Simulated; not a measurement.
# Si3ZnLa4, a composed functional: a self-consistent calculation at fixed positions

Program: an electronic-structure code (development build), plane waves with its own PAW datasets. The cell is a crystal's, with a point defect. It was generated, and needn't be a real material.

## Input

Lengths are in Å, energies in eV and positions fractional. Keys for the starting density, mixing and convergence are left out.

```yaml
crystal:
  lattice:
    - [7.698679, -0.072155, -0.039414]
    - [-0.039508, 4.27338, -0.069447]
    - [-0.029882, -0.096161, 5.916903]
  atoms:
    - { symbol: Si, position: [0.019061, 0.259079, 0.686075] }
    - { symbol: Si, position: [0.476173, 0.757812, 0.133817] }
    - { symbol: Si, position: [0.543181, 0.228678, 0.913289] }
    - { symbol: Zn, position: [0.959943, 0.760895, 0.362453] }
    - { symbol: La, position: [0.207288, 0.339159, 0.193774] }
    - { symbol: La, position: [0.34467, 0.76527, 0.669535] }
    - { symbol: La, position: [0.649052, 0.294165, 0.409301] }
    - { symbol: La, position: [0.816926, 0.74508, 0.895162] }
kpoints:
  mp_grid: { grid: [3, 4, 3], shift: [0.0, 0.0, 0.0] }
magnetization:
  spin_polarized: false
scf:
  occupations: { method: tetrahedron }
  lower_state_search: "off"
hamiltonian:
  pseudopotentials: { kind: paw }
  xc: { exchange: r2scan, correlation: pbe }
basis:
  ecutwfc: 500
```

## Result

- Free energy: -30301.6957 eV per cell, -3787.7120 eV per atom (its zero depends on the PAW datasets)
- Valence electrons: 68
- k-points at the start of the run: 19
- Spin: not polarised

Electrons near each atom are the smooth valence density's integral over a sphere (radii in Å: Si 1.40, Zn 1.40, La 1.40). The spheres may overlap, only waves up to 11 Å⁻¹ are summed, and the values aren't ionic charges.

| Atom | Electrons |
|---|---|
| Si 1 | 3.26 |
| Si 2 | 3.59 |
| Si 3 | 3.55 |
| Zn 4 | 11.31 |
| La 5 | 8.31 |
| La 6 | 8.32 |
| La 7 | 8.31 |
| La 8 | 8.33 |

Long-wave Fourier components of the smooth valence density, as its integral over the cell times exp(-iG·r), in electrons:

| h k l | d, Å | Re | Im |
|---|---|---|---|
| 1 0 0 | 7.697 | 3.31 | 2.14 |
| 0 0 1 | 5.914 | -5.12 | -6.04 |
| 1 0 -1 | 4.714 | -2.32 | 5.41 |
| 1 0 1 | 4.666 | -3.36 | -6.24 |
| 0 1 0 | 4.271 | -3.76 | 8.86 |
| 2 0 0 | 3.849 | 1.24 | 4.94 |
| 1 -1 0 | 3.765 | 2.42 | -7.04 |
| 1 1 0 | 3.705 | -2.56 | 9.50 |
| 0 1 -1 | 3.518 | 3.16 | -4.51 |
| 0 1 1 | 3.410 | -3.39 | 1.58 |
| 2 0 -1 | 3.242 | 0.57 | 4.51 |
| 1 -1 1 | 3.211 | 0.43 | 1.71 |
| 2 0 1 | 3.210 | -11.4 | -3.44 |
| 1 1 -1 | 3.188 | -17.9 | -6.17 |

This state isn't known to be the ground state.
